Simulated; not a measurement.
# CaO, r2SCAN: a self-consistent calculation at fixed positions

Program: an electronic-structure code (development build), plane waves with its own PAW datasets. The cell matches entry 1563202 of the Crystallography Open Database, at 1.037 times its volume per atom.

## Input

Lengths are in Å, energies in eV and positions fractional. Keys for the starting density, mixing and convergence are left out.

```yaml
crystal:
  lattice:
    - [0.0, 2.45121065, 2.45121065]
    - [2.45121065, 0.0, 2.45121065]
    - [2.45121065, 2.45121065, 0.0]
  atoms:
    - { symbol: Ca, position: [0.0, 0.0, 0.0] }
    - { symbol: O, position: [0.5, 0.5, 0.5] }
kpoints:
  mp_grid: { grid: [6, 6, 6], shift: [0.0, 0.0, 0.0] }
magnetization:
  spin_polarized: false
scf:
  occupations: { method: fermi_dirac }
  lower_state_search: "off"
hamiltonian:
  pseudopotentials: { kind: paw }
  xc: r2scan
basis:
  ecutwfc: 500
```

## Result

- Free energy: -2394.0519 eV per cell, -1197.0259 eV per atom (its zero depends on the PAW datasets)
- Energy extrapolated to zero smearing: -2394.0519 eV per cell
- Valence electrons: 16
- k-points at the start of the run: 16
- Spin: not polarised

Electrons near each atom are the smooth valence density's integral over a sphere (radii in Å: Ca 1.40, O 0.95). The spheres may overlap, only waves up to 11 Å⁻¹ are summed, and the values aren't ionic charges.

| Atom | Electrons |
|---|---|
| Ca 1 | 8.55 |
| O 2 | 5.67 |

Long-wave Fourier components of the smooth valence density, as its integral over the cell times exp(-iG·r), in electrons:

| h k l | d, Å | Re | Im |
|---|---|---|---|
| 0 0 1 | 2.830 | 0.95 | 0.00 |
| 0 1 0 | 2.830 | 0.95 | 0.00 |
| 1 0 0 | 2.830 | 0.95 | 0.00 |
| 1 1 1 | 2.830 | 0.95 | 0.00 |
| 0 1 1 | 2.451 | 8.59 | 0.00 |
| 1 0 1 | 2.451 | 8.59 | 0.00 |
| 1 1 0 | 2.451 | 8.59 | 0.00 |
| 0 1 -1 | 1.733 | 5.12 | 0.00 |
| 1 0 -1 | 1.733 | 5.12 | 0.00 |
| 1 1 2 | 1.733 | 5.12 | 0.00 |
| 1 -1 0 | 1.733 | 5.12 | 0.00 |
| 1 2 1 | 1.733 | 5.12 | 0.00 |
| 2 1 1 | 1.733 | 5.12 | 0.00 |
| 0 1 2 | 1.478 | 0.25 | 0.00 |

This state isn't known to be the ground state.
